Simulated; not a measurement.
# Nb, a composed functional: a self-consistent calculation at fixed positions

Program: an electronic-structure code (development build), plane waves with its own PAW datasets. The system is an isolated atom, molecule or cluster in a periodic box.

## Input

Lengths are in Å, energies in eV and positions fractional. Keys for the starting density, mixing and convergence are left out.

```yaml
crystal:
  lattice:
    - [8.449804, 0.0, 0.0]
    - [0.0, 8.383288, 0.0]
    - [0.0, 0.0, 9.154716]
  atoms:
    - { symbol: Nb, position: [0.5, 0.5, 0.5], spin: 5.0 }
kpoints:
  mp_grid: { grid: [1, 1, 1], shift: [0, 0, 0] }
magnetization:
  spin_polarized: true
scf:
  occupations: { method: fermi_dirac }
hamiltonian:
  pseudopotentials: { kind: paw }
  xc:
    exchange: hjs_pbesol
    correlation: pbesol
    exx: { coeff: 0.22, omega: 0.255 }
basis:
  ecutwfc: 420
```

## Result

- Free energy: -4504.1727 eV per cell, -4504.1727 eV per atom (its zero depends on the PAW datasets)
- Valence electrons: 13
- Spin: collinear
- Total spin moment of the cell: about 5.0 μB

Electrons near each atom are the smooth valence density's integral over a sphere (radii in Å: Nb 1.40). The spheres may overlap, only waves up to 11 Å⁻¹ are summed, and the values aren't ionic charges. The spin moments are the program's own, from other spheres that don't overlap.

| Atom | Electrons | Spin moment, μB |
|---|---|---|
| Nb 1 | 11.10 | 4.96 |

Long-wave Fourier components of the smooth valence density, as its integral over the cell times exp(-iG·r), in electrons:

| h k l | d, Å | Re | Im |
|---|---|---|---|
| 0 0 1 | 9.155 | -11.9 | 0.00 |
| 1 0 0 | 8.450 | -11.8 | 0.00 |
| 0 1 0 | 8.383 | -11.7 | 0.00 |
| 1 0 1 | 6.209 | 10.8 | 0.00 |
| 1 0 -1 | 6.209 | 10.9 | 0.00 |
| 0 1 1 | 6.183 | 10.9 | 0.00 |
| 0 1 -1 | 6.183 | 10.8 | 0.00 |
| 1 1 0 | 5.951 | 10.7 | 0.00 |
| 1 -1 0 | 5.951 | 10.8 | 0.00 |
| 1 1 1 | 4.990 | -9.91 | 0.00 |
| 1 1 -1 | 4.990 | -9.91 | 0.00 |
| 1 -1 1 | 4.990 | -9.94 | 0.00 |
| 1 -1 -1 | 4.990 | -10.1 | 0.00 |
| 0 0 2 | 4.577 | 9.56 | 0.00 |

This state isn't known to be the ground state.
